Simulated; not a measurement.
# Si4Ir4, r2SCAN: a self-consistent calculation at fixed positions

Program: an electronic-structure code (development build), plane waves with its own PAW datasets. The cell is strained, with displaced atoms. It was generated, and needn't be a real material.

## Input

Lengths are in Å, energies in eV and positions fractional. Keys for the starting density, mixing and convergence are left out.

```yaml
crystal:
  lattice:
    - [5.734064, -0.05161, 0.064943]
    - [-0.029817, 3.29729, -0.04076]
    - [0.073298, -0.07963, 6.271344]
  atoms:
    - { symbol: Si, position: [0.228715, 0.199384, 0.570138] }
    - { symbol: Si, position: [0.304736, 0.762761, 0.042756] }
    - { symbol: Si, position: [0.686422, 0.268602, 0.925775] }
    - { symbol: Si, position: [0.830133, 0.705703, 0.438687] }
    - { symbol: Ir, position: [0.019593, 0.236348, 0.205593] }
    - { symbol: Ir, position: [0.490603, 0.701111, 0.690315] }
    - { symbol: Ir, position: [0.511557, 0.274491, 0.332506] }
    - { symbol: Ir, position: [0.00326, 0.701432, 0.798882] }
kpoints:
  mp_grid: { grid: [3, 6, 3], shift: [0.0, 0.0, 0.0] }
magnetization:
  spin_polarized: false
scf:
  occupations: { method: fermi_dirac, width: 0.1081 }
  lower_state_search: "off"
hamiltonian:
  pseudopotentials: { kind: paw }
  xc: r2scan
basis:
  ecutwfc: 500
```

## Result

- Free energy: -50354.9604 eV per cell, -6294.3701 eV per atom (its zero depends on the PAW datasets)
- Energy extrapolated to zero smearing: -50354.8841 eV per cell
- Valence electrons: 84
- k-points at the start of the run: 28
- Spin: not polarised

Electrons near each atom are the smooth valence density's integral over a sphere (radii in Å: Si 1.40, Ir 1.40). The spheres may overlap, only waves up to 11 Å⁻¹ are summed, and the values aren't ionic charges.

| Atom | Electrons |
|---|---|
| Si 1 | 4.25 |
| Si 2 | 3.75 |
| Si 3 | 3.62 |
| Si 4 | 3.88 |
| Ir 5 | 16.18 |
| Ir 6 | 16.49 |
| Ir 7 | 16.26 |
| Ir 8 | 16.27 |

Long-wave Fourier components of the smooth valence density, as the integral over the cell of the density times exp(-iG·r), in electrons:

| h k l | d, Å | Re | Im |
|---|---|---|---|
| 0 0 1 | 6.269 | -4.19 | 1.49 |
| 1 0 0 | 5.732 | -0.32 | -2.29 |
| 1 0 1 | 4.279 | 16.4 | -1.97 |
| 1 0 -1 | 4.183 | 15.4 | 0.58 |
| 0 1 0 | 3.296 | -7.36 | -0.84 |
| 0 0 2 | 3.134 | -27.0 | 2.66 |
| 0 1 -1 | 2.948 | 35.1 | 6.56 |
| 0 1 1 | 2.888 | -32.2 | -3.23 |
| 1 -1 0 | 2.879 | 1.95 | -1.04 |
| 2 0 0 | 2.866 | 35.0 | -2.47 |
| 1 1 0 | 2.836 | 2.45 | -0.28 |
| 1 0 2 | 2.777 | -7.40 | -0.16 |
| 1 0 -2 | 2.724 | -0.63 | 2.03 |
| 1 -1 1 | 2.650 | -2.95 | -1.52 |

This state isn't known to be the ground state.
